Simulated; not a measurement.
# Tl4Sr2As8, PBE: a self-consistent calculation at fixed positions

Program: an electronic-structure code (development build), plane waves with its own PAW datasets. The cell is a known structure type with other elements put in, then strained and with its atoms displaced. It was generated, and needn't be a real material.

## Input

Lengths are in Å, energies in eV and positions fractional. Keys for the starting density, mixing and convergence are left out.

```yaml
crystal:
  lattice:
    - [3.877257, -0.08718, -0.006537]
    - [2.083103, -6.495378, -0.104775]
    - [0.020598, -0.193012, -11.880164]
  atoms:
    - { symbol: Tl, position: [0.388438, 0.249915, 0.934395] }
    - { symbol: Tl, position: [0.662123, 0.750155, 0.418139] }
    - { symbol: Tl, position: [0.636525, 0.742443, 0.075912] }
    - { symbol: Tl, position: [0.382936, 0.265351, 0.570722] }
    - { symbol: Sr, position: [0.104091, 0.777482, 0.762041] }
    - { symbol: Sr, position: [0.895048, 0.209977, 0.24153] }
    - { symbol: As, position: [0.325798, 0.435269, 0.362963] }
    - { symbol: As, position: [0.704852, 0.554811, 0.867352] }
    - { symbol: As, position: [0.695651, 0.569891, 0.631089] }
    - { symbol: As, position: [0.312578, 0.421212, 0.107056] }
    - { symbol: As, position: [0.976217, 0.990562, 0.009637] }
    - { symbol: As, position: [0.041891, 0.95999, 0.493847] }
    - { symbol: As, position: [0.452094, 0.039257, 0.7481] }
    - { symbol: As, position: [0.556838, 0.923196, 0.250172] }
kpoints:
  mp_grid: { grid: [5, 3, 2], shift: [0.5, 0.5, 0.0] }
magnetization:
  spin_polarized: false
scf:
  occupations: { method: fermi_dirac }
  lower_state_search: "off"
hamiltonian:
  pseudopotentials: { kind: paw }
  xc: pbe
basis:
  ecutwfc: 420
```

## Result

- Free energy: -91704.3268 eV per cell, -6550.3091 eV per atom (its zero depends on the PAW datasets)
- Energy extrapolated to zero smearing: -91704.1697 eV per cell
- Valence electrons: 192
- k-points at the start of the run: 16
- Spin: not polarised

Electrons near each atom are the smooth valence density's integral over a sphere (radii in Å: Tl 1.40, Sr 1.40, As 1.40). The spheres may overlap, only waves up to 11 Å⁻¹ are summed, and the values aren't ionic charges.

| Atom | Electrons |
|---|---|
| Tl 1 | 11.59 |
| Tl 2 | 11.70 |
| Tl 3 | 11.57 |
| Tl 4 | 11.40 |
| Sr 5 | 8.55 |
| Sr 6 | 8.43 |
| As 7 | 14.03 |
| As 8 | 14.09 |
| As 9 | 14.01 |
| As 10 | 14.24 |
| As 11 | 14.19 |
| As 12 | 14.07 |
| As 13 | 14.23 |
| As 14 | 14.55 |

Long-wave Fourier components of the smooth valence density, as its integral over the cell times exp(-iG·r), in electrons:

| h k l | d, Å | Re | Im |
|---|---|---|---|
| 0 0 1 | 11.876 | 3.18 | -1.60 |
| 0 1 0 | 6.444 | 4.31 | 5.86 |
| 0 0 2 | 5.938 | 8.61 | -0.39 |
| 0 1 1 | 5.741 | -2.58 | -7.15 |
| 0 1 -1 | 5.590 | 1.53 | -2.06 |
| 0 1 2 | 4.438 | -3.80 | -3.20 |
| 0 1 -2 | 4.299 | 1.17 | -1.56 |
| 0 0 3 | 3.958 | 4.41 | -6.51 |
| 1 1 0 | 3.757 | -17.1 | 3.59 |
| 1 0 0 | 3.665 | -28.8 | 2.75 |
| 1 1 1 | 3.594 | 13.6 | 1.86 |
| 1 1 -1 | 3.570 | -14.2 | 3.24 |
| 1 0 -1 | 3.509 | 5.06 | 2.80 |
| 1 0 1 | 3.496 | -4.78 | 2.26 |

This state isn't known to be the ground state.
